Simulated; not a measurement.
# HfGe6Fe6, PBE: a self-consistent calculation at fixed positions

Program: an electronic-structure code (development build), plane waves with its own PAW datasets. The cell matches entry 1008889 of the Crystallography Open Database, at 0.976 times its volume per atom.

## Input

Lengths are in Å, energies in eV and positions fractional. Keys for the starting density, mixing and convergence are left out.

```yaml
crystal:
  lattice:
    - [4.98434, 0.0, 0.0]
    - [-2.49217, 4.316568, 0.0]
    - [0.0, 0.0, 7.950047]
  atoms:
    - { symbol: Hf, position: [0.0, 0.0, 0.0] }
    - { symbol: Ge, position: [0.3333, 0.6667, 0.5] }
    - { symbol: Ge, position: [0.6666, 0.3333, 0.5] }
    - { symbol: Ge, position: [0.3333, 0.6667, 0.0] }
    - { symbol: Ge, position: [0.6666, 0.3333, 0.0] }
    - { symbol: Ge, position: [0.0, 0.0, 0.341] }
    - { symbol: Ge, position: [0.0, 0.0, 0.659] }
    - { symbol: Fe, position: [0.5, 0.0, 0.248] }
    - { symbol: Fe, position: [0.5, 0.5, 0.248] }
    - { symbol: Fe, position: [0.0, 0.5, 0.248] }
    - { symbol: Fe, position: [0.0, 0.5, 0.752] }
    - { symbol: Fe, position: [0.5, 0.5, 0.752] }
    - { symbol: Fe, position: [0.5, 0.0, 0.752] }
kpoints:
  mp_grid: { grid: [4, 4, 3], shift: [0.0, 0.0, 0.0] }
magnetization:
  spin_polarized: false
scf:
  occupations: { method: fermi_dirac }
  lower_state_search: "off"
hamiltonian:
  pseudopotentials: { kind: paw }
  xc: pbe
basis:
  ecutwfc: 420
```

## Result

- Free energy: -68376.3303 eV per cell, -5259.7177 eV per atom (its zero depends on the PAW datasets)
- Energy extrapolated to zero smearing: -68375.9775 eV per cell
- Valence electrons: 206
- k-points at the start of the run: 14
- Spin: not polarised

Electrons near each atom are the smooth valence density's integral over a sphere (radii in Å: Hf 1.40, Ge 1.40, Fe 1.40). The spheres may overlap, only waves up to 11 Å⁻¹ are summed, and the values aren't ionic charges.

| Atom | Electrons |
|---|---|
| Hf 1 | 23.98 |
| Ge 2 | 13.29 |
| Ge 3 | 13.29 |
| Ge 4 | 13.49 |
| Ge 5 | 13.49 |
| Ge 6 | 13.24 |
| Ge 7 | 13.24 |
| Fe 8 | 16.25 |
| Fe 9 | 16.25 |
| Fe 10 | 16.25 |
| Fe 11 | 16.25 |
| Fe 12 | 16.25 |
| Fe 13 | 16.25 |

Long-wave Fourier components of the smooth valence density, as its integral over the cell times exp(-iG·r), in electrons:

| h k l | d, Å | Re | Im |
|---|---|---|---|
| 0 0 1 | 7.950 | 11.2 | 0.00 |
| 0 1 0 | 4.317 | -6.02 | 0.00 |
| 1 0 0 | 4.317 | -6.03 | -0.01 |
| 1 -1 0 | 4.317 | -6.03 | -0.01 |
| 0 0 2 | 3.975 | -23.3 | 0.00 |
| 0 1 1 | 3.793 | 7.70 | 0.00 |
| 0 1 -1 | 3.793 | 7.70 | 0.00 |
| 1 0 1 | 3.793 | 7.70 | 0.00 |
| 1 0 -1 | 3.793 | 7.70 | 0.00 |
| 1 -1 1 | 3.793 | 7.70 | 0.00 |
| 1 -1 -1 | 3.793 | 7.70 | 0.00 |
| 0 1 2 | 2.924 | 12.8 | 0.00 |
| 0 1 -2 | 2.924 | 12.8 | 0.00 |
| 1 0 2 | 2.924 | 12.7 | -0.01 |

This state isn't known to be the ground state.
